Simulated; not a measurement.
# Dy2As4Cu2, PBE: a self-consistent calculation at fixed positions

Program: an electronic-structure code (development build), plane waves with its own PAW datasets. The cell is strained, with displaced atoms. It was generated, and needn't be a real material.

## Input

Lengths are in Å, energies in eV and positions fractional. Keys for the starting density, mixing and convergence are left out.

```yaml
crystal:
  lattice:
    - [3.821232, -0.013711, -0.016122]
    - [-0.013711, 3.836481, 0.028498]
    - [-0.040873, 0.072251, 9.67495]
  atoms:
    - { symbol: Dy, position: [0.242096, 0.23816, 0.236771] }
    - { symbol: Dy, position: [0.735042, 0.753466, 0.765449] }
    - { symbol: As, position: [0.744085, 0.237088, 0.001694] }
    - { symbol: As, position: [0.261171, 0.742482, 0.999441] }
    - { symbol: As, position: [0.751184, 0.756866, 0.337725] }
    - { symbol: As, position: [0.253971, 0.258088, 0.663671] }
    - { symbol: Cu, position: [0.745631, 0.239066, 0.492805] }
    - { symbol: Cu, position: [0.258145, 0.754491, 0.503562] }
kpoints:
  mp_grid: { grid: [5, 5, 2], shift: [0.5, 0.0, 0.0] }
magnetization:
  spin_polarized: false
scf:
  occupations: { method: fermi_dirac }
  lower_state_search: "off"
hamiltonian:
  pseudopotentials: { kind: paw }
  xc: pbe
basis:
  ecutwfc: 420
```

## Result

- Free energy: -53884.5199 eV per cell, -6735.5650 eV per atom (its zero depends on the PAW datasets)
- Energy extrapolated to zero smearing: -53883.8025 eV per cell
- Valence electrons: 138
- k-points at the start of the run: 26
- Spin: not polarised

Electrons near each atom are the smooth valence density's integral over a sphere (radii in Å: Dy 1.40, As 1.40, Cu 1.40). The spheres may overlap, only waves up to 11 Å⁻¹ are summed, and the values aren't ionic charges.

| Atom | Electrons |
|---|---|
| Dy 1 | 18.04 |
| Dy 2 | 18.03 |
| As 3 | 14.14 |
| As 4 | 14.14 |
| As 5 | 14.36 |
| As 6 | 14.34 |
| Cu 7 | 18.81 |
| Cu 8 | 18.81 |

Long-wave Fourier components of the smooth valence density, as its integral over the cell times exp(-iG·r), in electrons:

| h k l | d, Å | Re | Im |
|---|---|---|---|
| 0 0 1 | 9.674 | -19.7 | -0.48 |
| 0 0 2 | 4.837 | 15.3 | 1.14 |
| 0 1 0 | 3.836 | 3.28 | 0.10 |
| 1 0 0 | 3.821 | -3.36 | -0.01 |
| 0 1 1 | 3.584 | -11.3 | -1.61 |
| 1 0 -1 | 3.564 | 7.87 | 2.47 |
| 0 1 -1 | 3.548 | 9.26 | 1.79 |
| 1 0 1 | 3.544 | -7.70 | -2.21 |
| 0 0 3 | 3.225 | 4.96 | -1.38 |
| 0 1 2 | 3.028 | -20.3 | 1.09 |
| 1 0 -2 | 3.011 | 22.6 | 0.28 |
| 1 0 2 | 2.986 | -25.6 | 0.20 |
| 0 1 -2 | 2.984 | 21.2 | -0.51 |
| 1 -1 0 | 2.717 | -4.34 | 4.06 |

This state isn't known to be the ground state.
